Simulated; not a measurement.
# Sb2Cl10, RPBE: a self-consistent calculation at fixed positions

Program: an electronic-structure code (development build), plane waves with its own PAW datasets. The cell is strained, with displaced atoms. It was generated, and needn't be a real material.

## Input

Lengths are in Å, energies in eV and positions fractional. Keys for the starting density, mixing and convergence are left out.

```yaml
crystal:
  lattice:
    - [7.473395, -0.013249, -0.040154]
    - [-3.748172, 6.436382, -0.066969]
    - [-0.043001, -0.107638, 7.687643]
  atoms:
    - { symbol: Sb, position: [0.665719, 0.335038, 0.742342] }
    - { symbol: Sb, position: [0.334116, 0.669932, 0.250096] }
    - { symbol: Cl, position: [0.843288, 0.687993, 0.749651] }
    - { symbol: Cl, position: [0.168743, 0.852842, 0.247384] }
    - { symbol: Cl, position: [0.323666, 0.166208, 0.758449] }
    - { symbol: Cl, position: [0.170334, 0.324463, 0.249221] }
    - { symbol: Cl, position: [0.84143, 0.16235, 0.762062] }
    - { symbol: Cl, position: [0.690767, 0.836358, 0.252831] }
    - { symbol: Cl, position: [0.669925, 0.332933, 0.453253] }
    - { symbol: Cl, position: [0.342338, 0.672989, 0.947639] }
    - { symbol: Cl, position: [0.674148, 0.328846, 0.049534] }
    - { symbol: Cl, position: [0.333568, 0.66883, 0.533651] }
kpoints:
  mp_grid: { grid: [3, 3, 3], shift: [0.5, 0.5, 0.5] }
magnetization:
  spin_polarized: false
scf:
  occupations: { method: fermi_dirac }
  lower_state_search: "off"
hamiltonian:
  pseudopotentials: { kind: paw }
  xc: rpbe
basis:
  ecutwfc: 420
```

## Result

- Free energy: -23825.7012 eV per cell, -1985.4751 eV per atom (its zero depends on the PAW datasets)
- Energy extrapolated to zero smearing: -23825.7012 eV per cell
- Valence electrons: 100
- k-points at the start of the run: 14
- Spin: not polarised

Electrons near each atom are the smooth valence density's integral over a sphere (radii in Å: Sb 1.40, Cl 1.28). The spheres may overlap, only waves up to 11 Å⁻¹ are summed, and the values aren't ionic charges.

| Atom | Electrons |
|---|---|
| Sb 1 | 13.53 |
| Sb 2 | 13.56 |
| Cl 3 | 6.25 |
| Cl 4 | 6.27 |
| Cl 5 | 6.29 |
| Cl 6 | 6.29 |
| Cl 7 | 6.27 |
| Cl 8 | 6.24 |
| Cl 9 | 6.31 |
| Cl 10 | 6.25 |
| Cl 11 | 6.25 |
| Cl 12 | 6.36 |

Long-wave Fourier components of the smooth valence density, as the integral over the cell of the density times exp(-iG·r), in electrons:

| h k l | d, Å | Re | Im |
|---|---|---|---|
| 0 0 1 | 7.685 | 0.02 | -0.47 |
| 1 -1 0 | 6.471 | -16.6 | -0.22 |
| 1 0 0 | 6.450 | -17.4 | 0.20 |
| 0 1 0 | 6.428 | -16.4 | 0.10 |
| 0 1 -1 | 4.999 | -22.5 | -0.07 |
| 1 0 -1 | 4.998 | 24.0 | -0.49 |
| 1 -1 1 | 4.961 | 23.1 | 0.67 |
| 1 -1 -1 | 4.940 | -22.8 | 0.45 |
| 1 0 1 | 4.885 | -23.0 | 0.03 |
| 0 1 1 | 4.865 | 24.1 | -0.55 |
| 0 0 2 | 3.843 | -31.8 | 0.91 |
| 2 -1 0 | 3.736 | 29.1 | -0.18 |
| 1 -2 0 | 3.724 | 29.0 | -0.85 |
| 1 1 0 | 3.711 | 28.9 | -0.43 |

This state isn't known to be the ground state.
